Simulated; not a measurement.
# F2Au2Ca2, r2SCAN: a self-consistent calculation at fixed positions

Program: an electronic-structure code (development build), plane waves with its own PAW datasets. The cell is a known structure type with other elements put in, at an estimated volume. It was generated, and needn't be a real material.

## Input

Lengths are in Å, energies in eV and positions fractional. Keys for the starting density, mixing and convergence are left out.

```yaml
crystal:
  lattice:
    - [4.055707, 0.0, 0.0]
    - [-2.027853, 3.512347, 0.0]
    - [0.0, 0.0, 7.51906]
  atoms:
    - { symbol: F, position: [0.3333, 0.6667, 0.75] }
    - { symbol: F, position: [0.6666, 0.3333, 0.25] }
    - { symbol: Au, position: [0.3333, 0.6667, 0.25] }
    - { symbol: Au, position: [0.6666, 0.3333, 0.75] }
    - { symbol: Ca, position: [0.0, 0.0, 0.0] }
    - { symbol: Ca, position: [0.0, 0.0, 0.5] }
kpoints:
  mp_grid: { grid: [5, 5, 3], shift: [0.0, 0.0, 0.0] }
magnetization:
  spin_polarized: false
scf:
  occupations: { method: cold, width: 0.0198 }
  lower_state_search: "off"
hamiltonian:
  pseudopotentials: { kind: paw }
  xc: r2scan
basis:
  ecutwfc: 500
```

## Result

- Free energy: -31591.4323 eV per cell, -5265.2387 eV per atom (its zero depends on the PAW datasets)
- Energy extrapolated to zero smearing: -31591.4323 eV per cell
- Valence electrons: 72
- k-points at the start of the run: 18
- Spin: not polarised

Electrons near each atom are the smooth valence density's integral over a sphere (radii in Å: F 0.96, Au 1.40, Ca 1.40). The spheres may overlap, only waves up to 11 Å⁻¹ are summed, and the values aren't ionic charges.

| Atom | Electrons |
|---|---|
| F 1 | 6.71 |
| F 2 | 6.71 |
| Au 3 | 18.00 |
| Au 4 | 18.00 |
| Ca 5 | 8.41 |
| Ca 6 | 8.41 |

Long-wave Fourier components of the smooth valence density, as its integral over the cell times exp(-iG·r), in electrons:

| h k l | d, Å | Re | Im |
|---|---|---|---|
| 0 0 2 | 3.760 | -27.0 | 0.00 |
| 0 1 0 | 3.512 | -6.54 | 0.00 |
| 1 0 0 | 3.512 | -6.54 | -0.01 |
| 1 -1 0 | 3.512 | -6.54 | -0.01 |
| 0 1 1 | 3.182 | 11.7 | 0.00 |
| 0 1 -1 | 3.182 | -11.7 | 0.00 |
| 1 0 1 | 3.182 | -11.7 | 0.00 |
| 1 0 -1 | 3.182 | 11.7 | 0.00 |
| 1 -1 1 | 3.182 | 11.7 | 0.00 |
| 1 -1 -1 | 3.182 | -11.7 | 0.00 |
| 0 1 2 | 2.567 | 24.7 | 0.00 |
| 0 1 -2 | 2.567 | 24.7 | 0.00 |
| 1 0 2 | 2.567 | 24.7 | 0.00 |
| 1 0 -2 | 2.567 | 24.7 | 0.00 |

This state isn't known to be the ground state.
